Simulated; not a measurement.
# Ge2SmAu2, r2SCAN: a self-consistent calculation at fixed positions

Program: an electronic-structure code (development build), plane waves with its own PAW datasets. The cell is a known structure type with other elements put in, at an estimated volume. It was generated, and needn't be a real material.

## Input

Lengths are in Å, energies in eV and positions fractional. Keys for the starting density, mixing and convergence are left out.

```yaml
crystal:
  lattice:
    - [0.0, 4.42353, 0.0]
    - [4.42353, 0.0, 0.0]
    - [2.211765, 2.211765, -5.098477]
  atoms:
    - { symbol: Ge, position: [0.375, 0.375, 0.25] }
    - { symbol: Ge, position: [0.625, 0.625, 0.75] }
    - { symbol: Sm, position: [0.0, 0.0, 0.0] }
    - { symbol: Au, position: [0.75, 0.25, 0.5] }
    - { symbol: Au, position: [0.25, 0.75, 0.5] }
kpoints:
  mp_grid: { grid: [5, 5, 4], shift: [0.0, 0.0, 0.5] }
magnetization:
  spin_polarized: false
scf:
  occupations: { method: fermi_dirac }
hamiltonian:
  pseudopotentials: { kind: paw }
  xc: r2scan
basis:
  ecutwfc: 500
```

## Result

- Free energy: -43188.6753 eV per cell, -8637.7351 eV per atom (its zero depends on the PAW datasets)
- Energy extrapolated to zero smearing: -43188.5981 eV per cell
- Valence electrons: 82
- k-points at the start of the run: 50 (the crystal's symmetry wasn't imposed)
- Spin: not polarised

Electrons near each atom are the smooth valence density's integral over a sphere (radii in Å: Ge 1.40, Sm 1.40, Au 1.40). The spheres may overlap, only waves up to 11 Å⁻¹ are summed, and the values aren't ionic charges.

| Atom | Electrons |
|---|---|
| Ge 1 | 13.18 |
| Ge 2 | 13.18 |
| Sm 3 | 13.62 |
| Au 4 | 18.07 |
| Au 5 | 18.07 |

Long-wave Fourier components of the smooth valence density, as its integral over the cell times exp(-iG·r), in electrons:

| h k l | d, Å | Re | Im |
|---|---|---|---|
| 0 0 1 | 5.098 | -19.3 | 0.00 |
| 0 1 0 | 4.058 | -4.85 | 0.00 |
| 0 1 1 | 4.058 | -4.85 | 0.00 |
| 1 0 0 | 4.058 | -4.84 | 0.00 |
| 1 0 1 | 4.058 | -4.85 | 0.00 |
| 1 1 1 | 3.128 | 4.42 | 0.00 |
| 1 -1 0 | 3.128 | 4.42 | 0.00 |
| 0 1 2 | 2.695 | 20.5 | 0.00 |
| 0 1 -1 | 2.695 | 20.5 | 0.00 |
| 1 0 2 | 2.695 | 20.5 | 0.00 |
| 1 0 -1 | 2.695 | 20.5 | 0.00 |
| 1 1 0 | 2.666 | 28.6 | 0.00 |
| 1 1 2 | 2.666 | 28.6 | 0.00 |
| 1 -1 1 | 2.666 | 28.6 | 0.00 |

This state isn't known to be the ground state.
